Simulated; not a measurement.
# W2Se4, r2SCAN: a self-consistent calculation at fixed positions

Program: an electronic-structure code (development build), plane waves with its own PAW datasets. The cell is strained, with displaced atoms. It was generated, and needn't be a real material.

## Input

Lengths are in Å, energies in eV and positions fractional. Keys for the starting density, mixing and convergence are left out.

```yaml
crystal:
  lattice:
    - [1.586238, 2.756156, -0.017585]
    - [-1.622681, 2.777197, -0.026287]
    - [0.034302, -0.099856, 12.574807]
  atoms:
    - { symbol: W, position: [0.354745, 0.327786, 0.251901] }
    - { symbol: W, position: [0.662274, 0.683459, 0.747267] }
    - { symbol: Se, position: [0.313826, 0.328198, 0.622871] }
    - { symbol: Se, position: [0.6494, 0.67645, 0.118721] }
    - { symbol: Se, position: [0.310029, 0.333352, 0.878995] }
    - { symbol: Se, position: [0.680964, 0.655567, 0.372883] }
kpoints:
  mp_grid: { grid: [6, 6, 2], shift: [0.5, 0.0, 0.0] }
magnetization:
  spin_polarized: false
scf:
  occupations: { method: gaussian, width: 0.078 }
  lower_state_search: "off"
hamiltonian:
  pseudopotentials: { kind: paw }
  xc: r2scan
basis:
  ecutwfc: 500
```

## Result

- Free energy: -42709.6863 eV per cell, -7118.2811 eV per atom (its zero depends on the PAW datasets)
- Energy extrapolated to zero smearing: -42709.6863 eV per cell
- Valence electrons: 92
- k-points at the start of the run: 36
- Spin: not polarised

Electrons near each atom are the smooth valence density's integral over a sphere (radii in Å: W 1.40, Se 1.40). The spheres may overlap, only waves up to 11 Å⁻¹ are summed, and the values aren't ionic charges.

| Atom | Electrons |
|---|---|
| W 1 | 12.87 |
| W 2 | 12.83 |
| Se 3 | 15.52 |
| Se 4 | 15.35 |
| Se 5 | 15.38 |
| Se 6 | 15.59 |

Long-wave Fourier components of the smooth valence density, as its integral over the cell times exp(-iG·r), in electrons:

| h k l | d, Å | Re | Im |
|---|---|---|---|
| 0 0 1 | 12.573 | 0.31 | -0.13 |
| 0 0 2 | 6.287 | -21.9 | -0.10 |
| 0 0 3 | 4.191 | 2.68 | 0.38 |
| 0 0 4 | 3.143 | -29.1 | -1.67 |
| 0 1 0 | 2.792 | -26.5 | -0.04 |
| 1 1 0 | 2.766 | -29.5 | -1.29 |
| 1 0 0 | 2.760 | -25.9 | -1.00 |
| 0 1 -1 | 2.732 | -12.4 | 0.09 |
| 0 1 1 | 2.718 | 13.4 | 1.53 |
| 1 1 -1 | 2.711 | 12.5 | 2.44 |
| 1 0 -1 | 2.698 | -15.7 | -2.95 |
| 1 0 1 | 2.694 | 13.4 | 1.77 |
| 1 1 1 | 2.693 | -11.7 | -3.29 |
| 0 1 -2 | 2.563 | 3.86 | 1.02 |

This state isn't known to be the ground state.
